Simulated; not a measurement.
# Eu2Ge2Se8Cd2, PBE: a self-consistent calculation at fixed positions

Program: an electronic-structure code (development build), plane waves with its own PAW datasets. The cell is a slab in vacuum. It was generated, and needn't be a real material.

## Input

Lengths are in Å, energies in eV and positions fractional. Keys for the starting density, mixing and convergence are left out.

```yaml
crystal:
  lattice:
    - [6.35573, 0.0, 0.0]
    - [-2.677114, 12.294099, 0.0]
    - [0.0, 0.0, 16.859063]
  atoms:
    - { symbol: Eu, position: [0.339163, 0.704487, 0.283907] }
    - { symbol: Eu, position: [0.49984, 0.094688, 0.130162] }
    - { symbol: Ge, position: [0.233056, 0.356658, 0.147385] }
    - { symbol: Ge, position: [0.794978, 0.850439, 0.126792] }
    - { symbol: Se, position: [0.171545, 0.445893, 0.263905] }
    - { symbol: Se, position: [0.164296, 0.86305, 0.153452] }
    - { symbol: Se, position: [0.13546, 0.440258, 0.024225] }
    - { symbol: Se, position: [0.576691, 0.659374, 0.123193] }
    - { symbol: Se, position: [0.037249, 0.172227, 0.134318] }
    - { symbol: Se, position: [0.684311, 0.933974, 0.015489] }
    - { symbol: Se, position: [0.670641, 0.92586, 0.241477] }
    - { symbol: Se, position: [0.5909, 0.357687, 0.145043] }
    - { symbol: Cd, position: [0.730181, 0.452122, 0.277186] }
    - { symbol: Cd, position: [0.342497, 0.770508, 0.030792] }
kpoints:
  mp_grid: { grid: [3, 2, 1], shift: [0.5, 0.5, 0.0] }
magnetization:
  spin_polarized: false
scf:
  occupations: { method: fermi_dirac }
  lower_state_search: "off"
hamiltonian:
  pseudopotentials: { kind: paw }
  xc: pbe
basis:
  ecutwfc: 420
```

## Result

- Free energy: -86376.3891 eV per cell, -6169.7421 eV per atom (its zero depends on the PAW datasets)
- Energy extrapolated to zero smearing: -86375.3723 eV per cell
- Valence electrons: 230
- k-points at the start of the run: 3
- Spin: not polarised

Electrons near each atom are the smooth valence density's integral over a sphere (radii in Å: Eu 1.40, Ge 1.40, Se 1.40, Cd 1.40). The spheres may overlap, only waves up to 11 Å⁻¹ are summed, and the values aren't ionic charges.

| Atom | Electrons |
|---|---|
| Eu 1 | 14.66 |
| Eu 2 | 14.59 |
| Ge 3 | 13.14 |
| Ge 4 | 13.10 |
| Se 5 | 14.98 |
| Se 6 | 15.01 |
| Se 7 | 14.78 |
| Se 8 | 14.90 |
| Se 9 | 14.94 |
| Se 10 | 15.02 |
| Se 11 | 15.00 |
| Se 12 | 15.07 |
| Cd 13 | 18.60 |
| Cd 14 | 18.61 |

Long-wave Fourier components of the smooth valence density, as the integral over the cell of the density times exp(-iG·r), in electrons:

| h k l | d, Å | Re | Im |
|---|---|---|---|
| 0 0 1 | 16.859 | 113 | -156 |
| 0 1 0 | 12.294 | -9.47 | 21.3 |
| 0 1 1 | 9.933 | 22.5 | 27.2 |
| 0 1 -1 | 9.933 | 10.0 | -1.99 |
| 0 0 2 | 8.430 | -30.5 | -101 |
| 0 1 2 | 6.952 | 17.6 | -10.2 |
| 0 1 -2 | 6.952 | 26.6 | 33.4 |
| 1 0 0 | 6.210 | -28.7 | -8.39 |
| 0 2 0 | 6.147 | 5.31 | 62.5 |
| 1 -1 0 | 6.089 | -7.78 | 52.8 |
| 1 0 1 | 5.827 | -14.9 | 9.46 |
| 1 0 -1 | 5.827 | -13.6 | -28.7 |
| 0 2 1 | 5.775 | 28.6 | 23.9 |
| 0 2 -1 | 5.775 | -50.2 | 36.6 |

This state isn't known to be the ground state. Spin polarisation was switched off, and a magnetic state may lie much lower.
